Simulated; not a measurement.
# NaF11Zr2Pd, a composed functional: a self-consistent calculation at fixed positions

Program: an electronic-structure code (development build), plane waves with its own PAW datasets. The cell matches entry 1538918 of the Crystallography Open Database, at 1.038 times its volume per atom.

## Input

Lengths are in Å, energies in eV and positions fractional. Keys for the starting density, mixing and convergence are left out.

```yaml
crystal:
  lattice:
    - [5.807953, -1.998692, 5.000027]
    - [-0.807764, 5.762152, 0.0]
    - [-2.201843, -1.998692, 5.000027]
  atoms:
    - { symbol: Na, position: [0.0, 0.0, 0.0] }
    - { symbol: F, position: [0.3479, 0.7396, 0.2608] }
    - { symbol: F, position: [0.6521, 0.2604, 0.7392] }
    - { symbol: F, position: [0.5, 0.5, 0.5] }
    - { symbol: F, position: [0.6985, 0.2033, 0.2204] }
    - { symbol: F, position: [0.3015, 0.7967, 0.7796] }
    - { symbol: Zr, position: [0.2313, 0.4993, 0.5007] }
    - { symbol: Zr, position: [0.7687, 0.5007, 0.4993] }
    - { symbol: Pd, position: [0.5, 0.0, 0.0] }
    - { symbol: F, position: [0.9998, 0.3344, 0.3351] }
    - { symbol: F, position: [0.0002, 0.6656, 0.6649] }
    - { symbol: F, position: [0.3011, 0.2207, 0.2026] }
    - { symbol: F, position: [0.6989, 0.7793, 0.7974] }
    - { symbol: F, position: [0.1098, 0.2662, 0.7336] }
    - { symbol: F, position: [0.8902, 0.7338, 0.2664] }
kpoints:
  mp_grid: { grid: [3, 4, 4], shift: [0.0, 0.0, 0.0] }
magnetization:
  spin_polarized: false
scf:
  occupations: { method: fermi_dirac }
  lower_state_search: "off"
hamiltonian:
  pseudopotentials: { kind: paw }
  xc: { exchange: r2scan, correlation: pbesol }
basis:
  ecutwfc: 500
```

## Result

- Free energy: -25830.7777 eV per cell, -1722.0518 eV per atom (its zero depends on the PAW datasets)
- Energy extrapolated to zero smearing: -25830.6522 eV per cell
- Valence electrons: 128
- k-points at the start of the run: 26
- Spin: not polarised

Electrons near each atom are the smooth valence density's integral over a sphere (radii in Å: Na 1.40, F 0.96, Zr 1.40, Pd 1.40). The spheres may overlap, only waves up to 11 Å⁻¹ are summed, and the values aren't ionic charges.

| Atom | Electrons |
|---|---|
| Na 1 | 8.29 |
| F 2 | 6.77 |
| F 3 | 6.77 |
| F 4 | 6.80 |
| F 5 | 6.76 |
| F 6 | 6.76 |
| Zr 7 | 10.23 |
| Zr 8 | 10.23 |
| Pd 9 | 16.83 |
| F 10 | 6.80 |
| F 11 | 6.80 |
| F 12 | 6.76 |
| F 13 | 6.76 |
| F 14 | 6.78 |
| F 15 | 6.78 |

Long-wave Fourier components of the smooth valence density, as its integral over the cell times exp(-iG·r), in electrons:

| h k l | d, Å | Re | Im |
|---|---|---|---|
| 1 0 0 | 7.119 | -4.85 | 0.00 |
| 0 1 0 | 5.351 | -3.81 | 0.00 |
| 0 0 1 | 5.349 | -3.83 | 0.00 |
| 1 -1 0 | 5.000 | -13.7 | 0.00 |
| 1 0 1 | 5.000 | -13.7 | 0.00 |
| 1 -1 1 | 4.604 | -6.76 | 0.00 |
| 0 1 -1 | 4.196 | 55.5 | 0.00 |
| 1 1 0 | 3.798 | -8.30 | 0.00 |
| 1 0 -1 | 3.797 | -8.38 | 0.00 |
| 2 -1 1 | 3.603 | 1.92 | 0.00 |
| 2 0 0 | 3.559 | 3.92 | 0.00 |
| 0 1 1 | 3.472 | 35.7 | 0.00 |
| 2 -1 0 | 3.440 | 38.5 | 0.00 |
| 2 0 1 | 3.440 | 38.4 | 0.00 |

This state isn't known to be the ground state.
